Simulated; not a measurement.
# Te4K4Sc2, PBE: a self-consistent calculation at fixed positions

Program: an electronic-structure code (development build), plane waves with its own PAW datasets. The cell is a known structure type with other elements put in, then strained and with its atoms displaced. It was generated, and needn't be a real material.

## Input

Lengths are in Å, energies in eV and positions fractional. Keys for the starting density, mixing and convergence are left out.

```yaml
crystal:
  lattice:
    - [0.047852, 0.051135, 7.302956]
    - [7.549903, 0.072361, 0.052064]
    - [3.819269, 7.156082, -3.572976]
  atoms:
    - { symbol: Te, position: [0.868167, 0.357953, 0.735778] }
    - { symbol: Te, position: [0.104655, 0.705714, 0.224306] }
    - { symbol: Te, position: [0.600696, 0.076231, 0.218377] }
    - { symbol: Te, position: [0.340349, 0.957348, 0.742001] }
    - { symbol: K, position: [0.177307, 0.178411, 0.290209] }
    - { symbol: K, position: [0.827408, 0.804932, 0.717689] }
    - { symbol: K, position: [0.335595, 0.43343, 0.713902] }
    - { symbol: K, position: [0.639251, 0.594816, 0.265514] }
    - { symbol: Sc, position: [0.257345, 0.007916, 0.0175] }
    - { symbol: Sc, position: [0.772678, 0.063177, 0.959144] }
kpoints:
  mp_grid: { grid: [3, 3, 3], shift: [0.0, 0.5, 0.5] }
magnetization:
  spin_polarized: false
scf:
  occupations: { method: fermi_dirac }
  lower_state_search: "off"
hamiltonian:
  pseudopotentials: { kind: paw }
  xc: pbe
basis:
  ecutwfc: 420
```

## Result

- Free energy: -38351.4544 eV per cell, -3835.1454 eV per atom (its zero depends on the PAW datasets)
- Energy extrapolated to zero smearing: -38351.3113 eV per cell
- Valence electrons: 122
- k-points at the start of the run: 14
- Spin: not polarised

Electrons near each atom are the smooth valence density's integral over a sphere (radii in Å: Te 1.40, K 1.40, Sc 1.40). The spheres may overlap, only waves up to 11 Å⁻¹ are summed, and the values aren't ionic charges.

| Atom | Electrons |
|---|---|
| Te 1 | 14.25 |
| Te 2 | 14.19 |
| Te 3 | 14.23 |
| Te 4 | 14.15 |
| K 5 | 7.84 |
| K 6 | 7.82 |
| K 7 | 7.84 |
| K 8 | 7.83 |
| Sc 9 | 9.61 |
| Sc 10 | 9.57 |

Long-wave Fourier components of the smooth valence density, as its integral over the cell times exp(-iG·r), in electrons:

| h k l | d, Å | Re | Im |
|---|---|---|---|
| 0 0 1 | 7.144 | 16.2 | 1.74 |
| 0 1 1 | 6.727 | 29.7 | -5.49 |
| 0 1 0 | 6.622 | 24.5 | -2.83 |
| 1 0 0 | 6.540 | 0.83 | -2.72 |
| 1 0 -1 | 6.465 | 2.96 | -2.90 |
| 1 1 0 | 5.283 | -6.83 | -3.21 |
| 1 -1 -1 | 5.214 | -4.10 | -0.22 |
| 1 1 1 | 4.296 | 25.2 | 3.70 |
| 1 -1 -2 | 4.218 | 23.3 | 1.26 |
| 1 -1 0 | 4.205 | -20.3 | -11.8 |
| 1 1 -1 | 4.201 | -15.8 | 3.87 |
| 0 1 2 | 4.063 | 13.9 | -3.56 |
| 1 0 1 | 4.015 | -2.83 | 3.79 |
| 0 1 -1 | 3.994 | 9.50 | 1.68 |

This state isn't known to be the ground state.
